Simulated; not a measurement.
# Co3S2Sn2, PBE with spin-orbit coupling: a self-consistent calculation at fixed positions

Program: an electronic-structure code (development build), plane waves with its own PAW datasets. The cell matches entry 1528948 of the Crystallography Open Database, at 1.028 times its volume per atom.

## Input

Lengths are in Å, energies in eV and positions fractional. Keys for the starting density, mixing and convergence are left out.

```yaml
crystal:
  lattice:
    - [2.703271, 4.682198, 0.0]
    - [-2.703271, 4.682198, 0.0]
    - [0.0, -3.121462, 4.415937]
  atoms:
    - { symbol: Co, position: [0.0, 0.0, 0.5], spin: 3, spin_axis: [0.0, -0.57722, 0.81659] }
    - { symbol: Co, position: [0.5, 0.0, 0.5], spin: 3, spin_axis: [0.0, -0.57722, 0.81659] }
    - { symbol: Co, position: [0.0, 0.5, 0.5], spin: 3, spin_axis: [0.0, -0.57722, 0.81659] }
    - { symbol: S, position: [0.283, 0.283, 0.849] }
    - { symbol: S, position: [0.717, 0.717, 0.151] }
    - { symbol: Sn, position: [0.5, 0.5, 0.5] }
    - { symbol: Sn, position: [0.0, 0.0, 0.0] }
kpoints:
  mp_grid: { grid: [4, 4, 4], shift: [0.0, 0.0, 0.0] }
magnetization:
  noncollinear: true
  spin_orbit: true
scf:
  occupations: { method: fermi_dirac }
hamiltonian:
  pseudopotentials: { kind: paw_fr }
  xc: pbe
basis:
  ecutwfc: 420
```

## Result

- Free energy: -29238.4560 eV per cell, -4176.9223 eV per atom (its zero depends on the PAW datasets)
- Energy extrapolated to zero smearing: -29238.3857 eV per cell
- Valence electrons: 91
- k-points at the start of the run: 24
- Spin: spinor wavefunctions
- Total spin moment of the cell: about (0.0, -0.4, 0.6) μB

Electrons near each atom are the smooth valence density's integral over a sphere (radii in Å: Co 1.39, S 1.32, Sn 1.40). The spheres may overlap, only waves up to 11 Å⁻¹ are summed, and the values aren't ionic charges. The spin moments are the program's own, under a smooth weight round each atom that overlaps its neighbours', so an atom can show some of a neighbour's spin and they needn't add up to the total.

| Atom | Electrons | Spin moment (x, y, z), μB |
|---|---|---|
| Co 1 | 17.14 | 0.00, -0.14, 0.21 |
| Co 2 | 17.14 | -0.01, -0.15, 0.20 |
| Co 3 | 17.14 | 0.01, -0.15, 0.20 |
| S 4 | 5.54 | 0.00, -0.01, 0.01 |
| S 5 | 5.54 | 0.00, -0.01, 0.01 |
| Sn 6 | 12.31 | 0.00, 0.00, -0.01 |
| Sn 7 | 12.27 | 0.00, 0.01, -0.01 |

Long-wave Fourier components of the smooth valence density, as its integral over the cell times exp(-iG·r), in electrons:

| h k l | d, Å | Re | Im |
|---|---|---|---|
| 0 0 1 | 4.416 | -39.3 | 0.00 |
| 0 1 0 | 4.415 | 13.0 | 0.00 |
| 1 0 0 | 4.415 | 13.0 | 0.00 |
| 1 1 -1 | 4.415 | 13.0 | 0.00 |
| 1 1 0 | 3.823 | -1.12 | 0.00 |
| 0 1 -1 | 3.823 | -1.12 | 0.00 |
| 1 0 -1 | 3.823 | -1.12 | 0.00 |
| 0 1 1 | 2.704 | 5.69 | 0.00 |
| 1 0 1 | 2.704 | 5.69 | 0.00 |
| 1 1 -2 | 2.704 | 5.69 | 0.00 |
| 1 -1 0 | 2.703 | 7.00 | 0.00 |
| 1 2 -1 | 2.703 | 7.00 | 0.00 |
| 2 1 -1 | 2.703 | 7.00 | 0.00 |
| 1 1 1 | 2.306 | 8.10 | 0.00 |

This state isn't known to be the ground state.
